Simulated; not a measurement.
# In2Br6, PBE: a self-consistent calculation at fixed positions

Program: an electronic-structure code (development build), plane waves with its own PAW datasets. The cell is strained, with displaced atoms. It was generated, and needn't be a real material.

## Input

Lengths are in Å, energies in eV and positions fractional. Keys for the starting density, mixing and convergence are left out.

```yaml
crystal:
  lattice:
    - [6.709976, -0.016678, -0.059745]
    - [3.369594, -5.739782, -0.077888]
    - [2.23556, -0.057156, -6.356817]
  atoms:
    - { symbol: In, position: [0.183843, 0.637496, 0.981113] }
    - { symbol: In, position: [0.826457, 0.325233, 0.998694] }
    - { symbol: Br, position: [0.223704, 0.987375, 0.786066] }
    - { symbol: Br, position: [0.763516, 0.008493, 0.253869] }
    - { symbol: Br, position: [0.911053, 0.647509, 0.796357] }
    - { symbol: Br, position: [0.438408, 0.627073, 0.24369] }
    - { symbol: Br, position: [0.08897, 0.338765, 0.225244] }
    - { symbol: Br, position: [0.570446, 0.337348, 0.754157] }
kpoints:
  mp_grid: { grid: [3, 3, 3], shift: [0.0, 0.5, 0.5] }
magnetization:
  spin_polarized: false
scf:
  occupations: { method: fermi_dirac }
  lower_state_search: "off"
hamiltonian:
  pseudopotentials: { kind: paw }
  xc: pbe
basis:
  ecutwfc: 420
```

## Result

- Free energy: -27900.4666 eV per cell, -3487.5583 eV per atom (its zero depends on the PAW datasets)
- Energy extrapolated to zero smearing: -27900.4666 eV per cell
- Valence electrons: 68
- k-points at the start of the run: 14
- Spin: not polarised

Electrons near each atom are the smooth valence density's integral over a sphere (radii in Å: In 1.40, Br 1.40). The spheres may overlap, only waves up to 11 Å⁻¹ are summed, and the values aren't ionic charges.

| Atom | Electrons |
|---|---|
| In 1 | 11.53 |
| In 2 | 11.50 |
| Br 3 | 6.14 |
| Br 4 | 6.09 |
| Br 5 | 6.19 |
| Br 6 | 6.11 |
| Br 7 | 6.13 |
| Br 8 | 6.13 |

Long-wave Fourier components of the smooth valence density, as the integral over the cell of the density times exp(-iG·r), in electrons:

| h k l | d, Å | Re | Im |
|---|---|---|---|
| 0 0 1 | 6.336 | 26.2 | 0.91 |
| 0 1 0 | 5.731 | -13.8 | -2.28 |
| 1 0 0 | 5.530 | 9.73 | 0.05 |
| 1 1 0 | 5.526 | 12.3 | 1.42 |
| 1 1 1 | 4.988 | 8.78 | 0.39 |
| 1 0 1 | 4.935 | 12.1 | -0.23 |
| 0 1 1 | 4.285 | -12.4 | -1.08 |
| 0 1 -1 | 4.216 | -9.20 | -0.38 |
| 1 0 -1 | 3.672 | 7.41 | -1.62 |
| 1 1 -1 | 3.648 | 7.60 | -0.67 |
| 2 1 1 | 3.309 | 17.3 | 1.85 |
| 1 -1 0 | 3.269 | -14.0 | 2.15 |
| 1 2 0 | 3.267 | -13.7 | -3.20 |
| 1 1 2 | 3.203 | 4.65 | 0.37 |

This state isn't known to be the ground state.
